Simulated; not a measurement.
# Au2Gd2, r2SCAN: a self-consistent calculation at fixed positions

Program: an electronic-structure code (development build), plane waves with its own PAW datasets. The cell matches entry 1510156 of the Crystallography Open Database, at 1.012 times its volume per atom.

## Input

Lengths are in Å, energies in eV and positions fractional. Keys for the starting density, mixing and convergence are left out.

```yaml
crystal:
  lattice:
    - [3.60793232, 0.0, 0.0]
    - [0.0, 7.21586463, 0.0]
    - [0.0, 0.0, 3.60793232]
  atoms:
    - { symbol: Au, position: [0.0, 0.0, 0.0] }
    - { symbol: Au, position: [0.0, 0.5, 0.0] }
    - { symbol: Gd, position: [0.5, 0.25, 0.5] }
    - { symbol: Gd, position: [0.5, 0.75, 0.5] }
kpoints:
  mp_grid: { grid: [5, 3, 5], shift: [0.5, 0.5, 0.5] }
magnetization:
  spin_polarized: true
scf:
  occupations: { method: fermi_dirac, width: 0.05 }
hamiltonian:
  pseudopotentials: { kind: paw }
  xc: r2scan
basis:
  ecutwfc: 500
```

## Result

- Free energy: -45022.7758 eV per cell, -11255.6939 eV per atom (its zero depends on the PAW datasets)
- Energy extrapolated to zero smearing: -45022.7601 eV per cell
- Valence electrons: 74
- k-points at the start of the run: 12
- Spin: collinear
- Total spin moment of the cell: about 15.4 μB

Electrons near each atom are the smooth valence density's integral over a sphere (radii in Å: Au 1.40, Gd 1.40). The spheres may overlap, only waves up to 11 Å⁻¹ are summed, and the values aren't ionic charges. The spin moments are the program's own, from other spheres that don't overlap.

| Atom | Electrons | Spin moment, μB |
|---|---|---|
| Au 1 | 17.92 | 0.07 |
| Au 2 | 17.92 | 0.07 |
| Gd 3 | 15.69 | 7.27 |
| Gd 4 | 15.69 | 7.27 |

Long-wave Fourier components of the smooth valence density, as its integral over the cell times exp(-iG·r), in electrons:

| h k l | d, Å | Re | Im |
|---|---|---|---|
| 0 0 1 | 3.608 | 3.25 | 0.00 |
| 1 0 0 | 3.608 | 3.25 | 0.00 |
| 0 2 0 | 3.608 | 3.21 | 0.00 |
| 1 0 1 | 2.551 | 37.6 | 0.00 |
| 1 0 -1 | 2.551 | 37.6 | 0.00 |
| 0 2 1 | 2.551 | 37.6 | 0.00 |
| 0 2 -1 | 2.551 | 37.6 | 0.00 |
| 1 2 0 | 2.551 | 37.6 | 0.00 |
| 1 -2 0 | 2.551 | 37.6 | 0.00 |
| 1 2 1 | 2.083 | 0.95 | 0.00 |
| 1 2 -1 | 2.083 | 0.95 | 0.00 |
| 1 -2 1 | 2.083 | 0.95 | 0.00 |
| 1 -2 -1 | 2.083 | 0.95 | 0.00 |
| 0 0 2 | 1.804 | 22.5 | 0.00 |

This state isn't known to be the ground state.
